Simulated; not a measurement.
# LaOCN, a composed functional: a self-consistent calculation at fixed positions

Program: an electronic-structure code (development build), plane waves with its own PAW datasets. The cell is a known structure type with other elements put in, then strained and with its atoms displaced. It was generated, and needn't be a real material.

## Input

Lengths are in Å, energies in eV and positions fractional. Keys for the starting density, mixing and convergence are left out.

```yaml
crystal:
  lattice:
    - [1.294839, -3.764867, -0.02031]
    - [-0.0439, 2.07681, -3.249525]
    - [4.557638, 3.71523, 0.068068]
  atoms:
    - { symbol: La, position: [0.503777, 0.494326, 0.508673] }
    - { symbol: O, position: [0.927457, 0.080157, 0.760988] }
    - { symbol: C, position: [0.987267, 0.994936, 0.974213] }
    - { symbol: "N", position: [0.068436, 0.915928, 0.22284] }
kpoints:
  mp_grid: { grid: [5, 6, 4], shift: [0.0, 0.5, 0.0] }
magnetization:
  spin_polarized: false
scf:
  occupations: { method: fermi_dirac }
  lower_state_search: "off"
hamiltonian:
  pseudopotentials: { kind: paw }
  xc: { exchange: pbe, correlation: pbe }
basis:
  ecutwfc: 420
```

## Result

- Free energy: -7451.7528 eV per cell, -1862.9382 eV per atom (its zero depends on the PAW datasets)
- Energy extrapolated to zero smearing: -7451.7092 eV per cell
- Valence electrons: 26
- k-points at the start of the run: 60
- Spin: not polarised

Electrons near each atom are the smooth valence density's integral over a sphere (radii in Å: La 1.40, O 0.95, C 1.06, N 1.02). The spheres may overlap, only waves up to 11 Å⁻¹ are summed, and the values aren't ionic charges.

| Atom | Electrons |
|---|---|
| La 1 | 8.26 |
| O 2 | 6.11 |
| C 3 | 5.30 |
| N 4 | 5.01 |

Long-wave Fourier components of the smooth valence density, as its integral over the cell times exp(-iG·r), in electrons:

| h k l | d, Å | Re | Im |
|---|---|---|---|
| 0 0 1 | 5.428 | -3.46 | 1.87 |
| 1 0 0 | 3.342 | 5.13 | 0.79 |
| 1 -1 -1 | 3.328 | 4.92 | -1.04 |
| 0 1 0 | 3.266 | 4.89 | -0.43 |
| 1 0 -1 | 3.180 | 10.9 | -0.99 |
| 1 -1 0 | 3.142 | 11.1 | 0.61 |
| 0 1 1 | 3.053 | 10.8 | 1.39 |
| 0 0 2 | 2.714 | -1.85 | -0.42 |
| 1 -1 -2 | 2.607 | 2.24 | -1.01 |
| 0 1 -1 | 2.599 | 2.15 | -0.75 |
| 1 0 1 | 2.599 | 2.58 | 1.00 |
| 1 0 -2 | 2.383 | -5.96 | -0.79 |
| 1 -1 1 | 2.355 | -5.63 | 1.05 |
| 0 1 2 | 2.302 | -5.39 | 0.90 |

This state isn't known to be the ground state.
